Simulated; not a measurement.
# K2MnSe2O6, PBE: a self-consistent calculation at fixed positions

Program: an electronic-structure code (development build), plane waves with its own PAW datasets. The cell is strained, with displaced atoms. It was generated, and needn't be a real material.

## Input

Lengths are in Å, energies in eV and positions fractional. Keys for the starting density, mixing and convergence are left out.

```yaml
crystal:
  lattice:
    - [2.890883, 5.003868, -0.001204]
    - [-2.887402, 5.001858, -0.001235]
    - [-0.001125, -3.336802, 6.405208]
  atoms:
    - { symbol: K, position: [0.175855, 0.188963, 0.572939] }
    - { symbol: K, position: [0.817764, 0.792033, 0.390394] }
    - { symbol: Mn, position: [0.013054, 0.015836, 0.041139] }
    - { symbol: Se, position: [0.613327, 0.611081, 0.8908] }
    - { symbol: Se, position: [0.37339, 0.361917, 0.095033] }
    - { symbol: O, position: [0.746063, 0.224584, 0.741834] }
    - { symbol: O, position: [0.732359, 0.789173, 0.764093] }
    - { symbol: O, position: [0.210623, 0.759395, 0.735641] }
    - { symbol: O, position: [0.238137, 0.716198, 0.220716] }
    - { symbol: O, position: [0.684287, 0.258007, 0.194192] }
    - { symbol: O, position: [0.226448, 0.257932, 0.200831] }
kpoints:
  mp_grid: { grid: [4, 4, 3], shift: [0.0, 0.5, 0.0] }
magnetization:
  spin_polarized: false
scf:
  occupations: { method: fermi_dirac }
  lower_state_search: "off"
hamiltonian:
  pseudopotentials: { kind: paw }
  xc: pbe
basis:
  ecutwfc: 420
```

## Result

- Free energy: -21310.3701 eV per cell, -1937.3064 eV per atom (its zero depends on the PAW datasets)
- Energy extrapolated to zero smearing: -21310.2399 eV per cell
- Valence electrons: 101
- k-points at the start of the run: 24
- Spin: not polarised

Electrons near each atom are the smooth valence density's integral over a sphere (radii in Å: K 1.40, Mn 1.40, Se 1.40, O 0.95). The spheres may overlap, only waves up to 11 Å⁻¹ are summed, and the values aren't ionic charges.

| Atom | Electrons |
|---|---|
| K 1 | 7.82 |
| K 2 | 7.84 |
| Mn 3 | 14.15 |
| Se 4 | 14.96 |
| Se 5 | 17.23 |
| O 6 | 5.48 |
| O 7 | 5.42 |
| O 8 | 5.45 |
| O 9 | 5.69 |
| O 10 | 5.98 |
| O 11 | 5.71 |

Long-wave Fourier components of the smooth valence density, as its integral over the cell times exp(-iG·r), in electrons:

| h k l | d, Å | Re | Im |
|---|---|---|---|
| 0 0 1 | 6.404 | 27.6 | -3.07 |
| 1 0 0 | 4.843 | -1.11 | -2.08 |
| 1 1 -1 | 4.842 | 0.41 | -0.20 |
| 0 1 0 | 4.841 | -0.94 | -2.69 |
| 1 0 -1 | 4.439 | 7.00 | 1.63 |
| 0 1 -1 | 4.437 | 7.86 | -3.88 |
| 1 1 0 | 4.436 | 13.4 | 2.63 |
| 1 1 -2 | 3.466 | -17.3 | 1.73 |
| 1 0 1 | 3.465 | -21.4 | -4.46 |
| 0 1 1 | 3.464 | -18.8 | -4.77 |
| 0 0 2 | 3.202 | -5.49 | -11.5 |
| 1 0 -2 | 3.048 | 31.5 | 1.54 |
| 0 1 -2 | 3.048 | 33.1 | 0.43 |
| 1 1 1 | 3.047 | 32.2 | 0.77 |

This state isn't known to be the ground state.
